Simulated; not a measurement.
# Hg2Ca2Re2, PBE: a self-consistent calculation at fixed positions

Program: an electronic-structure code (development build), plane waves with its own PAW datasets. The cell is a known structure type with other elements put in, then strained and with its atoms displaced. It was generated, and needn't be a real material.

## Input

Lengths are in Å, energies in eV and positions fractional. Keys for the starting density, mixing and convergence are left out.

```yaml
crystal:
  lattice:
    - [4.519167, 0.003114, 0.005538]
    - [-2.256887, 3.917482, -0.002737]
    - [0.008312, 5.5e-05, 6.785684]
  atoms:
    - { symbol: Hg, position: [0.308161, 0.672548, 0.242594] }
    - { symbol: Hg, position: [0.685456, 0.375519, 0.74775] }
    - { symbol: Ca, position: [0.01287, 0.021359, 0.985854] }
    - { symbol: Ca, position: [0.986713, 0.993054, 0.530126] }
    - { symbol: Re, position: [0.30296, 0.665929, 0.747164] }
    - { symbol: Re, position: [0.631546, 0.333622, 0.255675] }
kpoints:
  mp_grid: { grid: [5, 5, 3], shift: [0.5, 0.5, 0.0] }
magnetization:
  spin_polarized: false
scf:
  occupations: { method: fermi_dirac }
  lower_state_search: "off"
hamiltonian:
  pseudopotentials: { kind: paw }
  xc: pbe
basis:
  ecutwfc: 420
```

## Result

- Free energy: -52990.0145 eV per cell, -8831.6691 eV per atom (its zero depends on the PAW datasets)
- Energy extrapolated to zero smearing: -52989.8407 eV per cell
- Valence electrons: 90
- k-points at the start of the run: 38
- Spin: not polarised

Electrons near each atom are the smooth valence density's integral over a sphere (radii in Å: Hg 1.40, Ca 1.40, Re 1.40). The spheres may overlap, only waves up to 11 Å⁻¹ are summed, and the values aren't ionic charges.

| Atom | Electrons |
|---|---|
| Hg 1 | 18.91 |
| Hg 2 | 19.03 |
| Ca 3 | 8.70 |
| Ca 4 | 8.73 |
| Re 5 | 13.71 |
| Re 6 | 13.54 |

Long-wave Fourier components of the smooth valence density, as its integral over the cell times exp(-iG·r), in electrons:

| h k l | d, Å | Re | Im |
|---|---|---|---|
| 0 0 1 | 6.786 | 0.00 | 2.44 |
| 0 1 0 | 3.919 | -14.4 | 2.05 |
| 1 0 0 | 3.917 | -8.01 | -2.48 |
| 1 -1 0 | 3.913 | -11.5 | -4.07 |
| 1 0 1 | 3.396 | -9.57 | 2.61 |
| 0 1 1 | 3.394 | 5.82 | -1.92 |
| 0 1 -1 | 3.394 | -5.57 | 1.38 |
| 0 0 2 | 3.393 | -33.9 | -2.55 |
| 1 -1 1 | 3.393 | 6.98 | 3.31 |
| 1 0 -1 | 3.389 | 9.99 | -6.36 |
| 1 -1 -1 | 3.386 | -7.09 | -1.44 |
| 1 0 2 | 2.567 | 23.1 | 0.90 |
| 1 -1 2 | 2.566 | 27.9 | 3.53 |
| 0 1 2 | 2.565 | 30.2 | -2.75 |

This state isn't known to be the ground state.
